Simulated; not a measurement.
# NbF3Rh3Cd, PBE: a self-consistent calculation at fixed positions

Program: an electronic-structure code (development build), plane waves with its own PAW datasets. The cell is a stack of two films. It was generated, and needn't be a real material.

## Input

Lengths are in Å, energies in eV and positions fractional. Keys for the starting density, mixing and convergence are left out.

```yaml
crystal:
  lattice:
    - [3.972322, -0.000206, -0.000448]
    - [-0.000206, 3.973215, 7.3e-05]
    - [-0.000952, 0.000154, 8.445079]
  atoms:
    - { symbol: Nb, position: [0.887334, 0.555889, 0.321673] }
    - { symbol: F, position: [0.920374, 0.069935, 0.348762] }
    - { symbol: F, position: [0.936676, 0.590085, 0.111849] }
    - { symbol: F, position: [0.470214, 0.577815, 0.313598] }
    - { symbol: Rh, position: [0.491412, 0.529282, 0.573743] }
    - { symbol: Rh, position: [0.028598, 0.473174, 0.835287] }
    - { symbol: Rh, position: [0.478779, 0.016933, 0.836838] }
    - { symbol: Cd, position: [0.986512, 0.000974, 0.587179] }
kpoints:
  mp_grid: { grid: [5, 5, 2], shift: [0.0, 0.0, 0.5] }
magnetization:
  spin_polarized: false
scf:
  occupations: { method: fermi_dirac }
  lower_state_search: "off"
hamiltonian:
  pseudopotentials: { kind: paw }
  xc: pbe
basis:
  ecutwfc: 420
```

## Result

- Free energy: -34435.0537 eV per cell, -4304.3817 eV per atom (its zero depends on the PAW datasets)
- Energy extrapolated to zero smearing: -34434.8873 eV per cell
- Valence electrons: 105
- k-points at the start of the run: 25
- Spin: not polarised

Electrons near each atom are the smooth valence density's integral over a sphere (radii in Å: Nb 1.40, F 0.96, Rh 1.40, Cd 1.40). The spheres may overlap, only waves up to 11 Å⁻¹ are summed, and the values aren't ionic charges.

| Atom | Electrons |
|---|---|
| Nb 1 | 12.96 |
| F 2 | 6.86 |
| F 3 | 6.79 |
| F 4 | 6.98 |
| Rh 5 | 16.21 |
| Rh 6 | 15.97 |
| Rh 7 | 15.96 |
| Cd 8 | 19.04 |

Long-wave Fourier components of the smooth valence density, as its integral over the cell times exp(-iG·r), in electrons:

| h k l | d, Å | Re | Im |
|---|---|---|---|
| 0 0 1 | 8.445 | -20.4 | 17.8 |
| 0 0 2 | 4.223 | -7.75 | 9.47 |
| 0 1 0 | 3.973 | -9.94 | 5.21 |
| 1 0 0 | 3.972 | 14.1 | 6.35 |
| 0 1 1 | 3.595 | 3.55 | 10.7 |
| 0 1 -1 | 3.595 | -10.3 | -15.0 |
| 1 0 -1 | 3.595 | -11.6 | 1.33 |
| 1 0 1 | 3.594 | 9.08 | -9.80 |
| 0 1 2 | 2.894 | 10.1 | -1.88 |
| 1 0 -2 | 2.894 | -0.95 | 3.08 |
| 0 1 -2 | 2.894 | -0.69 | 3.05 |
| 1 0 2 | 2.893 | -0.14 | -4.49 |
| 0 0 3 | 2.815 | -7.95 | 21.0 |
| 1 -1 0 | 2.809 | 4.39 | 2.17 |

This state isn't known to be the ground state.
